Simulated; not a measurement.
# La2F6Co2, r2SCAN: a self-consistent calculation at fixed positions

Program: an electronic-structure code (development build), plane waves with its own PAW datasets. The cell is a known structure type with other elements put in, at an estimated volume. It was generated, and needn't be a real material.

## Input

Lengths are in Å, energies in eV and positions fractional. Keys for the starting density, mixing and convergence are left out.

```yaml
crystal:
  lattice:
    - [5.629965, 0.0, 0.0]
    - [2.730316, 4.923606, 0.0]
    - [2.730316, 1.607959, 4.653638]
  atoms:
    - { symbol: La, position: [0.25, 0.25, 0.25] }
    - { symbol: La, position: [0.75, 0.75, 0.75] }
    - { symbol: F, position: [0.1978, 0.3021, 0.75] }
    - { symbol: F, position: [0.75, 0.1978, 0.3021] }
    - { symbol: F, position: [0.3021, 0.75, 0.1978] }
    - { symbol: F, position: [0.8022, 0.6979, 0.25] }
    - { symbol: F, position: [0.25, 0.8022, 0.6979] }
    - { symbol: F, position: [0.6979, 0.25, 0.8022] }
    - { symbol: Co, position: [0.0, 0.0, 0.0] }
    - { symbol: Co, position: [0.5, 0.5, 0.5] }
kpoints:
  mp_grid: { grid: [4, 4, 4], shift: [0.0, 0.0, 0.0] }
magnetization:
  spin_polarized: false
scf:
  occupations: { method: gaussian, width: 0.2556 }
  lower_state_search: "off"
hamiltonian:
  pseudopotentials: { kind: paw }
  xc: r2scan
basis:
  ecutwfc: 500
```

## Result

- Free energy: -27654.2879 eV per cell, -2765.4288 eV per atom (its zero depends on the PAW datasets)
- Energy extrapolated to zero smearing: -27654.1169 eV per cell
- Valence electrons: 98
- k-points at the start of the run: 14
- Spin: not polarised

Electrons near each atom are the smooth valence density's integral over a sphere (radii in Å: La 1.40, F 0.96, Co 1.39). The spheres may overlap, only waves up to 11 Å⁻¹ are summed, and the values aren't ionic charges.

| Atom | Electrons |
|---|---|
| La 1 | 8.16 |
| La 2 | 8.16 |
| F 3 | 6.77 |
| F 4 | 6.77 |
| F 5 | 6.77 |
| F 6 | 6.77 |
| F 7 | 6.77 |
| F 8 | 6.77 |
| Co 9 | 16.99 |
| Co 10 | 16.99 |

Long-wave Fourier components of the smooth valence density, as its integral over the cell times exp(-iG·r), in electrons:

| h k l | d, Å | Re | Im |
|---|---|---|---|
| 1 1 1 | 4.562 | 0.02 | 0.00 |
| 0 1 1 | 4.010 | 27.5 | 0.00 |
| 1 0 1 | 4.010 | 27.5 | 0.00 |
| 1 1 0 | 4.010 | 27.5 | 0.00 |
| 0 1 -1 | 2.857 | 20.5 | 0.00 |
| 1 0 -1 | 2.857 | 20.5 | 0.00 |
| 1 -1 0 | 2.857 | 20.5 | 0.00 |
| 2 1 1 | 2.814 | 22.3 | 0.00 |
| 1 1 2 | 2.814 | 22.3 | 0.00 |
| 1 2 1 | 2.814 | 22.3 | 0.00 |
| 0 1 2 | 2.421 | 12.0 | 0.00 |
| 1 0 2 | 2.421 | -12.0 | 0.00 |
| 1 2 0 | 2.421 | 12.0 | 0.00 |
| 2 0 1 | 2.421 | 12.0 | 0.00 |

This state isn't known to be the ground state.
